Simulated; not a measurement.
# LaCo2Si2, a composed functional: a self-consistent calculation at fixed positions

Program: an electronic-structure code (development build), plane waves with its own PAW datasets. The cell is a crystal's, with a point defect. It was generated, and needn't be a real material.

## Input

Lengths are in Å, energies in eV and positions fractional. Keys for the starting density, mixing and convergence are left out.

```yaml
crystal:
  lattice:
    - [0.245269, 4.12393, -0.08551]
    - [4.013708, 0.245269, 0.090999]
    - [2.015343, 2.291859, -4.91268]
  atoms:
    - { symbol: La, position: [0.984633, 0.121899, 0.93555] }
    - { symbol: Co, position: [0.386486, 0.366597, 0.235595] }
    - { symbol: Si, position: [0.575492, 0.585275, 0.778057] }
    - { symbol: Co, position: [0.771581, 0.195008, 0.502611] }
    - { symbol: Si, position: [0.185767, 0.875792, 0.502711] }
kpoints:
  mp_grid: { grid: [5, 5, 4], shift: [0.0, 0.0, 0.0] }
magnetization:
  spin_polarized: false
scf:
  occupations: { method: tetrahedron }
  lower_state_search: "off"
hamiltonian:
  pseudopotentials: { kind: paw }
  xc: { exchange: r2scan, correlation: pbe }
basis:
  ecutwfc: 500
```

## Result

- Free energy: -17802.6893 eV per cell, -3560.5379 eV per atom (its zero depends on the PAW datasets)
- Valence electrons: 53
- k-points at the start of the run: 51
- Spin: not polarised

Electrons near each atom are the smooth valence density's integral over a sphere (radii in Å: La 1.40, Co 1.39, Si 1.40). The spheres may overlap, only waves up to 11 Å⁻¹ are summed, and the values aren't ionic charges.

| Atom | Electrons |
|---|---|
| La 1 | 8.51 |
| Co 2 | 17.16 |
| Si 3 | 3.82 |
| Co 4 | 17.14 |
| Si 5 | 4.25 |

Long-wave Fourier components of the smooth valence density, as its integral over the cell times exp(-iG·r), in electrons:

| h k l | d, Å | Re | Im |
|---|---|---|---|
| 0 0 1 | 4.908 | -9.09 | -9.34 |
| 1 0 1 | 3.846 | -9.18 | -1.09 |
| 0 1 0 | 3.761 | -0.81 | -25.4 |
| 1 0 0 | 3.720 | -4.05 | 4.37 |
| 0 1 1 | 3.632 | -12.9 | 16.9 |
| 1 1 1 | 3.050 | 4.17 | -1.64 |
| 1 -1 0 | 2.699 | 3.92 | 5.81 |
| 1 0 2 | 2.617 | 12.0 | 21.9 |
| 1 1 0 | 2.594 | 14.9 | 11.4 |
| 0 1 -1 | 2.594 | 4.61 | -0.17 |
| 1 1 2 | 2.587 | 16.8 | -8.66 |
| 1 0 -1 | 2.500 | 7.80 | -20.4 |
| 0 1 2 | 2.470 | 12.6 | -1.07 |
| 0 0 2 | 2.454 | 2.01 | -0.43 |

This state isn't known to be the ground state.
